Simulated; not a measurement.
# F8, a composed functional: a self-consistent calculation at fixed positions

Program: an electronic-structure code (development build), plane waves with its own PAW datasets. The cell is a known structure type with other elements put in, then strained and with its atoms displaced. It was generated, and needn't be a real material.

## Input

Lengths are in Å, energies in eV and positions fractional. Keys for the starting density, mixing and convergence are left out.

```yaml
crystal:
  lattice:
    - [5.332768, -0.003821, -0.012277]
    - [-2.255823, 4.389328, 0.025118]
    - [-2.263172, 1.626569, 4.102123]
  atoms:
    - { symbol: F, position: [0.755392, 0.632883, 0.249513] }
    - { symbol: F, position: [0.735937, 0.873241, 0.613288] }
    - { symbol: F, position: [0.748096, 0.255409, 0.875443] }
    - { symbol: F, position: [0.242362, 0.372331, 0.750814] }
    - { symbol: F, position: [0.251404, 0.124455, 0.38101] }
    - { symbol: F, position: [0.253635, 0.761716, 0.119317] }
    - { symbol: F, position: [0.99833, 0.996584, 0.996998] }
    - { symbol: F, position: [0.491776, 0.49585, 0.497639] }
kpoints:
  mp_grid: { grid: [2, 3, 3], shift: [0, 0, 0] }
magnetization:
  spin_polarized: false
scf:
  occupations: { method: fermi_dirac }
hamiltonian:
  pseudopotentials: { kind: paw }
  xc:
    exchange: pbe
    correlation: pbe
    exx: [{ coeff: 0.371, omega: 0.555 }, { coeff: 0.055 }]
basis:
  ecutwfc: 420
```

## Result

The hybrid ran on the mesh above. Its free energy and density were then corrected to a 4×5×5 mesh, by adding the change that a PBE run showed between the two meshes.

- Free energy: -6427.6129 eV per cell, -803.4516 eV per atom (its zero depends on the PAW datasets)
- Valence electrons: 56
- k-points at the start of the run: 10
- Spin: not polarised

Electrons near each atom are the smooth valence density's integral over a sphere (radii in Å: F 0.96). The spheres may overlap, only waves up to 11 Å⁻¹ are summed, and the values aren't ionic charges.

| Atom | Electrons |
|---|---|
| F 1 | 6.36 |
| F 2 | 6.36 |
| F 3 | 6.35 |
| F 4 | 6.36 |
| F 5 | 6.36 |
| F 6 | 6.35 |
| F 7 | 6.33 |
| F 8 | 6.32 |

Long-wave Fourier components of the smooth valence density, as its integral over the cell times exp(-iG·r), in electrons:

| h k l | d, Å | Re | Im |
|---|---|---|---|
| 1 0 0 | 4.528 | -0.30 | -0.25 |
| 0 0 1 | 4.090 | -0.25 | 0.02 |
| 1 -1 -1 | 4.080 | -0.17 | -0.30 |
| 0 1 0 | 4.071 | 0.51 | 0.15 |
| 0 1 1 | 3.643 | 16.0 | -0.29 |
| 1 0 -1 | 3.614 | 15.4 | 0.07 |
| 1 -1 0 | 3.602 | 15.3 | -0.04 |
| 1 0 1 | 2.667 | 6.10 | 0.09 |
| 1 1 0 | 2.662 | 4.38 | -0.32 |
| 2 -1 -1 | 2.651 | 5.92 | 0.35 |
| 1 -1 -2 | 2.480 | -3.86 | -0.39 |
| 1 -2 -1 | 2.467 | -4.01 | -0.90 |
| 0 1 -1 | 2.462 | -4.53 | 0.61 |
| 1 1 1 | 2.305 | 1.30 | -0.31 |

This state isn't known to be the ground state.
